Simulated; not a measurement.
# Ca4Au4Pb2, r2SCAN: a self-consistent calculation at fixed positions

Program: an electronic-structure code (development build), plane waves with its own PAW datasets. The cell is disordered. It was generated, and needn't be a real material.

## Input

Lengths are in Å, energies in eV and positions fractional. Keys for the starting density, mixing and convergence are left out.

```yaml
crystal:
  lattice:
    - [5.498718, 0.66471, 0.223636]
    - [0.657978, 6.509651, -0.398763]
    - [0.467691, 1.08438, 7.186832]
  atoms:
    - { symbol: Ca, position: [0.000619, 0.08154, 0.362439] }
    - { symbol: Ca, position: [0.093639, 0.553852, 0.354681] }
    - { symbol: Ca, position: [0.572593, 0.860434, 0.263843] }
    - { symbol: Ca, position: [0.933692, 0.521489, 0.796598] }
    - { symbol: Au, position: [0.65944, 0.419973, 0.161698] }
    - { symbol: Au, position: [0.456779, 0.595292, 0.621696] }
    - { symbol: Au, position: [0.293973, 0.703039, 0.978566] }
    - { symbol: Au, position: [0.23784, 0.034257, 0.715789] }
    - { symbol: Pb, position: [0.713893, 0.11604, 0.74493] }
    - { symbol: Pb, position: [0.313208, 0.2345, 0.025791] }
kpoints:
  mp_grid: { grid: [4, 3, 3], shift: [0.5, 0.5, 0.0] }
magnetization:
  spin_polarized: false
scf:
  occupations: { method: gaussian, width: 0.2883 }
  lower_state_search: "off"
hamiltonian:
  pseudopotentials: { kind: paw }
  xc: r2scan
basis:
  ecutwfc: 500
```

## Result

- Free energy: -83784.6468 eV per cell, -8378.4647 eV per atom (its zero depends on the PAW datasets)
- Energy extrapolated to zero smearing: -83784.5566 eV per cell
- Valence electrons: 144
- k-points at the start of the run: 18
- Spin: not polarised

Electrons near each atom are the smooth valence density's integral over a sphere (radii in Å: Ca 1.40, Au 1.40, Pb 1.40). The spheres may overlap, only waves up to 11 Å⁻¹ are summed, and the values aren't ionic charges.

| Atom | Electrons |
|---|---|
| Ca 1 | 8.54 |
| Ca 2 | 8.47 |
| Ca 3 | 8.48 |
| Ca 4 | 8.45 |
| Au 5 | 17.92 |
| Au 6 | 17.85 |
| Au 7 | 17.90 |
| Au 8 | 17.90 |
| Pb 9 | 12.12 |
| Pb 10 | 12.24 |

Long-wave Fourier components of the smooth valence density, as its integral over the cell times exp(-iG·r), in electrons:

| h k l | d, Å | Re | Im |
|---|---|---|---|
| 0 0 1 | 7.212 | 12.7 | 13.0 |
| 0 1 0 | 6.384 | -10.8 | 0.39 |
| 1 0 0 | 5.383 | -19.8 | -19.7 |
| 0 1 1 | 4.956 | -9.33 | 9.18 |
| 0 1 -1 | 4.622 | -5.46 | -17.6 |
| 1 1 0 | 4.613 | 24.6 | -17.9 |
| 1 0 1 | 4.546 | 8.33 | -10.0 |
| 1 1 1 | 4.159 | 3.48 | 7.69 |
| 1 0 -1 | 4.114 | -22.8 | -6.21 |
| 1 -1 0 | 3.750 | -4.93 | -0.42 |
| 1 1 -1 | 3.661 | -4.21 | 0.67 |
| 0 0 2 | 3.606 | -19.3 | -14.2 |
| 1 -1 1 | 3.370 | -10.9 | -16.3 |
| 1 -1 -1 | 3.285 | -11.0 | -8.85 |

This state isn't known to be the ground state.
